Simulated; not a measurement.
# Ba4Mg8, a composed functional: a self-consistent calculation at fixed positions

Program: an electronic-structure code (development build), plane waves with its own PAW datasets. The cell is strained, with displaced atoms. It was generated, and needn't be a real material.

## Input

Lengths are in Å, energies in eV and positions fractional. Keys for the starting density, mixing and convergence are left out.

```yaml
crystal:
  lattice:
    - [3.290203, 5.66703, 0.118056]
    - [-3.251952, 5.644945, 0.136078]
    - [-0.028647, 0.233223, 10.324713]
  atoms:
    - { symbol: Ba, position: [0.33742, 0.337978, 0.061331] }
    - { symbol: Ba, position: [0.665004, 0.671657, 0.557597] }
    - { symbol: Ba, position: [0.337895, 0.331792, 0.439643] }
    - { symbol: Ba, position: [0.664319, 0.672878, 0.947287] }
    - { symbol: Mg, position: [0.005859, 0.001743, 0.001454] }
    - { symbol: Mg, position: [0.995023, 0.002012, 0.500043] }
    - { symbol: Mg, position: [0.84149, 0.847082, 0.253936] }
    - { symbol: Mg, position: [0.162954, 0.666622, 0.751867] }
    - { symbol: Mg, position: [0.339656, 0.82928, 0.256374] }
    - { symbol: Mg, position: [0.151587, 0.17373, 0.748325] }
    - { symbol: Mg, position: [0.836386, 0.32357, 0.243742] }
    - { symbol: Mg, position: [0.684039, 0.155686, 0.752189] }
kpoints:
  mp_grid: { grid: [3, 3, 2], shift: [0.5, 0.5, 0.5] }
magnetization:
  spin_polarized: false
scf:
  occupations: { method: cold, width: 0.1162 }
  lower_state_search: "off"
hamiltonian:
  pseudopotentials: { kind: paw }
  xc: { exchange: r2scan, correlation: pbe }
basis:
  ecutwfc: 500
```

## Result

- Free energy: -39267.7914 eV per cell, -3272.3160 eV per atom (its zero depends on the PAW datasets)
- Energy extrapolated to zero smearing: -39267.7894 eV per cell
- Valence electrons: 120
- k-points at the start of the run: 9
- Spin: not polarised

Electrons near each atom are the smooth valence density's integral over a sphere (radii in Å: Ba 1.40, Mg 1.40). The spheres may overlap, only waves up to 11 Å⁻¹ are summed, and the values aren't ionic charges.

| Atom | Electrons |
|---|---|
| Ba 1 | 7.39 |
| Ba 2 | 7.39 |
| Ba 3 | 7.39 |
| Ba 4 | 7.38 |
| Mg 5 | 8.85 |
| Mg 6 | 8.85 |
| Mg 7 | 8.83 |
| Mg 8 | 8.82 |
| Mg 9 | 8.83 |
| Mg 10 | 8.82 |
| Mg 11 | 8.83 |
| Mg 12 | 8.82 |

Long-wave Fourier components of the smooth valence density, as its integral over the cell times exp(-iG·r), in electrons:

| h k l | d, Å | Re | Im |
|---|---|---|---|
| 0 0 1 | 10.317 | -0.03 | -0.67 |
| 1 0 0 | 5.679 | 14.1 | 0.92 |
| 1 1 0 | 5.652 | 14.6 | 0.54 |
| 0 1 0 | 5.645 | 14.0 | -0.33 |
| 0 0 2 | 5.158 | -15.0 | 0.17 |
| 1 1 1 | 5.053 | -5.51 | -1.32 |
| 1 0 1 | 5.013 | 6.06 | 1.65 |
| 0 1 1 | 5.011 | 5.53 | -0.92 |
| 1 0 -1 | 4.939 | -5.76 | -1.72 |
| 0 1 -1 | 4.896 | -6.89 | -0.07 |
| 1 1 -1 | 4.865 | 6.41 | 0.42 |
| 1 1 2 | 3.898 | -1.93 | -0.81 |
| 0 1 2 | 3.861 | -1.46 | 1.63 |
| 1 0 2 | 3.852 | -0.60 | -0.92 |

This state isn't known to be the ground state.
